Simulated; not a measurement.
# Ni2Se2, revPBE0: a self-consistent calculation at fixed positions

Program: an electronic-structure code (development build), plane waves with its own PAW datasets. The cell is strained, with displaced atoms. It was generated, and needn't be a real material.

## Input

Lengths are in Å, energies in eV and positions fractional. Keys for the starting density, mixing and convergence are left out.

```yaml
crystal:
  lattice:
    - [1.820645, 3.162452, 0.036419]
    - [-1.814727, 3.159035, 0.01824]
    - [0.026607, 0.046189, 5.325121]
  atoms:
    - { symbol: Ni, position: [0.017322, 0.013736, 0.006551], spin: 2.0 }
    - { symbol: Ni, position: [0.010564, 0.998897, 0.492947], spin: -2.0 }
    - { symbol: Se, position: [0.309709, 0.351568, 0.249872] }
    - { symbol: Se, position: [0.655259, 0.68633, 0.75464] }
kpoints:
  mp_grid: { grid: [6, 6, 4], shift: [0, 0, 0] }
magnetization:
  spin_polarized: true
scf:
  occupations: { method: fermi_dirac }
hamiltonian:
  pseudopotentials: { kind: paw }
  xc: revpbe0
basis:
  ecutwfc: 420
```

## Result

- Free energy: -22630.6135 eV per cell, -5657.6534 eV per atom (its zero depends on the PAW datasets)
- Energy extrapolated to zero smearing: -22630.6135 eV per cell
- Valence electrons: 68
- k-points at the start of the run: 76
- Spin: collinear
- Total spin moment of the cell: about 0.0 μB

Electrons near each atom are the smooth valence density's integral over a sphere (radii in Å: Ni 1.38, Se 1.40). The spheres may overlap, only waves up to 11 Å⁻¹ are summed, and the values aren't ionic charges. The spin moments are the program's own, from other spheres that don't overlap.

| Atom | Electrons | Spin moment, μB |
|---|---|---|
| Ni 1 | 17.66 | -1.34 |
| Ni 2 | 17.61 | 1.35 |
| Se 3 | 15.31 | 0.00 |
| Se 4 | 15.26 | 0.00 |

Long-wave Fourier components of the smooth valence density, as its integral over the cell times exp(-iG·r), in electrons:

| h k l | d, Å | Re | Im |
|---|---|---|---|
| 0 0 1 | 5.324 | 0.42 | -1.38 |
| 1 1 0 | 3.160 | 15.4 | -3.41 |
| 1 0 0 | 3.154 | 17.2 | -3.60 |
| 0 1 0 | 3.149 | 16.6 | 0.23 |
| 1 1 1 | 2.739 | 16.8 | -3.25 |
| 1 0 1 | 2.734 | -18.3 | -3.41 |
| 0 1 -1 | 2.710 | 17.4 | -1.93 |
| 0 1 1 | 2.710 | -17.7 | 0.05 |
| 1 1 -1 | 2.697 | -17.3 | -0.73 |
| 1 0 -1 | 2.693 | 17.7 | 2.76 |
| 0 0 2 | 2.662 | 5.39 | 0.65 |
| 1 1 2 | 2.054 | 29.9 | -2.97 |
| 1 0 2 | 2.052 | 28.1 | -1.25 |
| 0 1 -2 | 2.033 | 29.4 | -1.64 |

This state isn't known to be the ground state.
